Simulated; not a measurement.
# Cr4Na4O6, r2SCAN: a self-consistent calculation at fixed positions

Program: an electronic-structure code (development build), plane waves with its own PAW datasets. The cell is a known structure type with other elements put in, at an estimated volume. It was generated, and needn't be a real material.

## Input

Lengths are in Å, energies in eV and positions fractional. Keys for the starting density, mixing and convergence are left out.

```yaml
crystal:
  lattice:
    - [5.802686, 0.0, 0.0]
    - [0.0, 5.934294, 0.0]
    - [-2.71477, 0.0, 5.203933]
  atoms:
    - { symbol: Cr, position: [0.335, 0.122, 0.073] }
    - { symbol: Cr, position: [0.665, 0.622, 0.427] }
    - { symbol: Cr, position: [0.665, 0.878, 0.927] }
    - { symbol: Cr, position: [0.335, 0.378, 0.573] }
    - { symbol: Na, position: [0.152, 0.846, 0.411] }
    - { symbol: Na, position: [0.848, 0.346, 0.089] }
    - { symbol: Na, position: [0.848, 0.154, 0.589] }
    - { symbol: Na, position: [0.152, 0.654, 0.911] }
    - { symbol: O, position: [0.372, 0.425, 0.247] }
    - { symbol: O, position: [0.628, 0.925, 0.253] }
    - { symbol: O, position: [0.628, 0.575, 0.753] }
    - { symbol: O, position: [0.372, 0.075, 0.747] }
    - { symbol: O, position: [0.0, 0.0, 0.0] }
    - { symbol: O, position: [0.0, 0.5, 0.5] }
kpoints:
  mp_grid: { grid: [4, 3, 4], shift: [0.0, 0.5, 0.5] }
magnetization:
  spin_polarized: false
scf:
  occupations: { method: fermi_dirac }
  lower_state_search: "off"
hamiltonian:
  pseudopotentials: { kind: paw }
  xc: r2scan
basis:
  ecutwfc: 500
```

## Result

- Free energy: -22894.7809 eV per cell, -1635.3415 eV per atom (its zero depends on the PAW datasets)
- Energy extrapolated to zero smearing: -22894.5400 eV per cell
- Valence electrons: 128
- k-points at the start of the run: 16
- Spin: not polarised

Electrons near each atom are the smooth valence density's integral over a sphere (radii in Å: Cr 1.40, Na 1.40, O 0.95). The spheres may overlap, only waves up to 11 Å⁻¹ are summed, and the values aren't ionic charges.

| Atom | Electrons |
|---|---|
| Cr 1 | 13.83 |
| Cr 2 | 13.83 |
| Cr 3 | 13.83 |
| Cr 4 | 13.83 |
| Na 5 | 8.46 |
| Na 6 | 8.46 |
| Na 7 | 8.46 |
| Na 8 | 8.46 |
| O 9 | 5.70 |
| O 10 | 5.70 |
| O 11 | 5.70 |
| O 12 | 5.70 |
| O 13 | 5.71 |
| O 14 | 5.71 |

Long-wave Fourier components of the smooth valence density, as its integral over the cell times exp(-iG·r), in electrons:

| h k l | d, Å | Re | Im |
|---|---|---|---|
| 1 0 0 | 5.145 | -10.4 | 0.00 |
| 0 1 1 | 3.913 | 23.7 | 0.00 |
| 0 1 -1 | 3.913 | 23.7 | 0.00 |
| 1 1 0 | 3.887 | -12.9 | 0.00 |
| 1 -1 0 | 3.887 | 12.9 | 0.00 |
| 1 1 -1 | 3.819 | -5.62 | 0.00 |
| 1 -1 -1 | 3.819 | -5.62 | 0.00 |
| 0 2 0 | 2.967 | 11.7 | 0.00 |
| 1 0 -2 | 2.931 | 22.7 | 0.00 |
| 1 1 1 | 2.695 | -14.9 | 0.00 |
| 1 -1 1 | 2.695 | -14.9 | 0.00 |
| 1 1 -2 | 2.628 | 1.45 | 0.00 |
| 1 -1 -2 | 2.628 | -1.45 | 0.00 |
| 2 1 -1 | 2.605 | 13.6 | 0.00 |

This state isn't known to be the ground state.
